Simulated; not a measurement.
# Ir6TaZr, r2SCAN: a self-consistent calculation at fixed positions

Program: an electronic-structure code (development build), plane waves with its own PAW datasets. The cell is a crystal's, with a point defect. It was generated, and needn't be a real material.

## Input

Lengths are in Å, energies in eV and positions fractional. Keys for the starting density, mixing and convergence are left out.

```yaml
crystal:
  lattice:
    - [2.606989, 4.776487, 0.13184]
    - [-2.788995, 4.881568, 0.102699]
    - [0.023288, 0.108216, 4.393802]
  atoms:
    - { symbol: Ir, position: [0.854354, 0.801006, 0.2429] }
    - { symbol: Ir, position: [0.159977, 0.679934, 0.736257] }
    - { symbol: Ir, position: [0.342809, 0.818128, 0.267275] }
    - { symbol: Ir, position: [0.200444, 0.151144, 0.756221] }
    - { symbol: Ir, position: [0.829596, 0.343104, 0.275239] }
    - { symbol: Ir, position: [0.657822, 0.161973, 0.710155] }
    - { symbol: Ta, position: [0.320713, 0.340837, 0.218964] }
    - { symbol: Zr, position: [0.677141, 0.648124, 0.741404] }
kpoints:
  mp_grid: { grid: [4, 4, 4], shift: [0.0, 0.0, 0.5] }
magnetization:
  spin_polarized: false
scf:
  occupations: { method: fermi_dirac }
  lower_state_search: "off"
hamiltonian:
  pseudopotentials: { kind: paw }
  xc: r2scan
basis:
  ecutwfc: 500
```

## Result

- Free energy: -85835.1280 eV per cell, -10729.3910 eV per atom (its zero depends on the PAW datasets)
- Energy extrapolated to zero smearing: -85835.0511 eV per cell
- Valence electrons: 127
- k-points at the start of the run: 32
- Spin: not polarised

Electrons near each atom are the smooth valence density's integral over a sphere (radii in Å: Ir 1.40, Ta 1.40, Zr 1.40). The spheres may overlap, only waves up to 11 Å⁻¹ are summed, and the values aren't ionic charges.

| Atom | Electrons |
|---|---|
| Ir 1 | 16.46 |
| Ir 2 | 16.46 |
| Ir 3 | 16.44 |
| Ir 4 | 16.40 |
| Ir 5 | 16.45 |
| Ir 6 | 16.42 |
| Ta 7 | 11.64 |
| Zr 8 | 10.72 |

Long-wave Fourier components of the smooth valence density, as its integral over the cell times exp(-iG·r), in electrons:

| h k l | d, Å | Re | Im |
|---|---|---|---|
| 1 1 0 | 4.822 | 1.73 | 0.94 |
| 0 1 0 | 4.786 | 1.11 | 2.58 |
| 1 0 0 | 4.631 | 3.22 | -2.46 |
| 0 0 1 | 4.390 | -5.43 | -0.86 |
| 1 1 1 | 3.329 | -11.9 | 0.80 |
| 0 1 1 | 3.257 | 7.13 | 5.57 |
| 1 0 1 | 3.241 | 7.98 | -5.89 |
| 0 1 -1 | 3.213 | -8.43 | -4.67 |
| 1 1 -1 | 3.169 | 3.47 | 0.96 |
| 1 0 -1 | 3.133 | -6.31 | -1.22 |
| 1 2 0 | 2.809 | -6.76 | 2.83 |
| 2 1 0 | 2.715 | -6.34 | 2.87 |
| 1 -1 0 | 2.696 | -7.67 | -6.60 |
| 2 2 0 | 2.411 | -25.7 | -0.97 |

This state isn't known to be the ground state.
